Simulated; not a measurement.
# PtGdSe2Na2Cu2, PBE +U: a self-consistent calculation at fixed positions

Program: an electronic-structure code (development build), plane waves with its own PAW datasets. The cell is a stack of two films. It was generated, and needn't be a real material.

## Input

Lengths are in Å, energies in eV and positions fractional. Keys for the starting density, mixing and convergence are left out.

```yaml
crystal:
  lattice:
    - [3.764948, 0.002421, 0.003115]
    - [0.002884, 4.480757, 0.003754]
    - [0.008372, 0.008472, 10.116717]
  atoms:
    - { symbol: Pt, position: [0.031089, 0.936666, 0.137877] }
    - { symbol: Gd, position: [0.52, 0.36201, 0.118887] }
    - { symbol: Se, position: [0.546143, 0.0897, 0.366564] }
    - { symbol: Se, position: [0.004978, 0.634021, 0.729629] }
    - { symbol: Na, position: [0.541702, 0.043858, 0.657236] }
    - { symbol: Na, position: [0.047836, 0.557619, 0.475506] }
    - { symbol: Cu, position: [0.958421, 0.135376, 0.871193] }
    - { symbol: Cu, position: [0.581951, 0.58787, 0.887323] }
kpoints:
  mp_grid: { grid: [5, 4, 2], shift: [0.0, 0.5, 0.0] }
magnetization:
  spin_polarized: true
scf:
  occupations: { method: fermi_dirac, width: 0.0151 }
hamiltonian:
  pseudopotentials: { kind: paw }
  xc: pbe
  hubbard:
    projectors: all-electron-ortho-atomic
    sites:
      - { species: Cu, l: d, u_eff: 1.37 }
      - { species: Gd, l: f, u_eff: 5.97 }
basis:
  ecutwfc: 420
```

## Result

- Free energy: -49018.8337 eV per cell, -6127.3542 eV per atom (its zero depends on the PAW datasets)
- Energy extrapolated to zero smearing: -49018.8318 eV per cell
- Valence electrons: 124
- k-points at the start of the run: 20
- Spin: collinear
- Total spin moment of the cell: about 7.3 μB

Electrons near each atom are the smooth valence density's integral over a sphere (radii in Å: Pt 1.40, Gd 1.40, Se 1.40, Na 1.40, Cu 1.40). The spheres may overlap, only waves up to 11 Å⁻¹ are summed, and the values aren't ionic charges. The spin moments are the program's own, from other spheres that don't overlap.

| Atom | Electrons | Spin moment, μB |
|---|---|---|
| Pt 1 | 16.93 | -0.03 |
| Gd 2 | 15.84 | 6.98 |
| Se 3 | 14.99 | -0.02 |
| Se 4 | 15.21 | 0.01 |
| Na 5 | 8.40 | 0.00 |
| Na 6 | 8.34 | 0.00 |
| Cu 7 | 18.33 | 0.01 |
| Cu 8 | 18.57 | 0.02 |

Long-wave Fourier components of the smooth valence density, as its integral over the cell times exp(-iG·r), in electrons:

| h k l | d, Å | Re | Im |
|---|---|---|---|
| 0 0 1 | 10.117 | 24.8 | 10.5 |
| 0 0 2 | 5.058 | -9.81 | 10.5 |
| 0 1 0 | 4.481 | 3.92 | -5.23 |
| 0 1 1 | 4.099 | -16.3 | -18.7 |
| 0 1 -1 | 4.094 | 7.64 | 10.9 |
| 1 0 0 | 3.765 | 2.49 | 13.9 |
| 1 0 1 | 3.530 | -5.00 | 21.3 |
| 1 0 -1 | 3.527 | 10.4 | -7.48 |
| 0 0 3 | 3.372 | -22.2 | -11.9 |
| 0 1 2 | 3.357 | -1.60 | -6.95 |
| 0 1 -2 | 3.351 | -12.7 | -1.56 |
| 1 0 2 | 3.023 | -18.7 | -5.34 |
| 1 0 -2 | 3.018 | 6.78 | 2.98 |
| 1 1 0 | 2.884 | 11.9 | 11.9 |

This state isn't known to be the ground state.
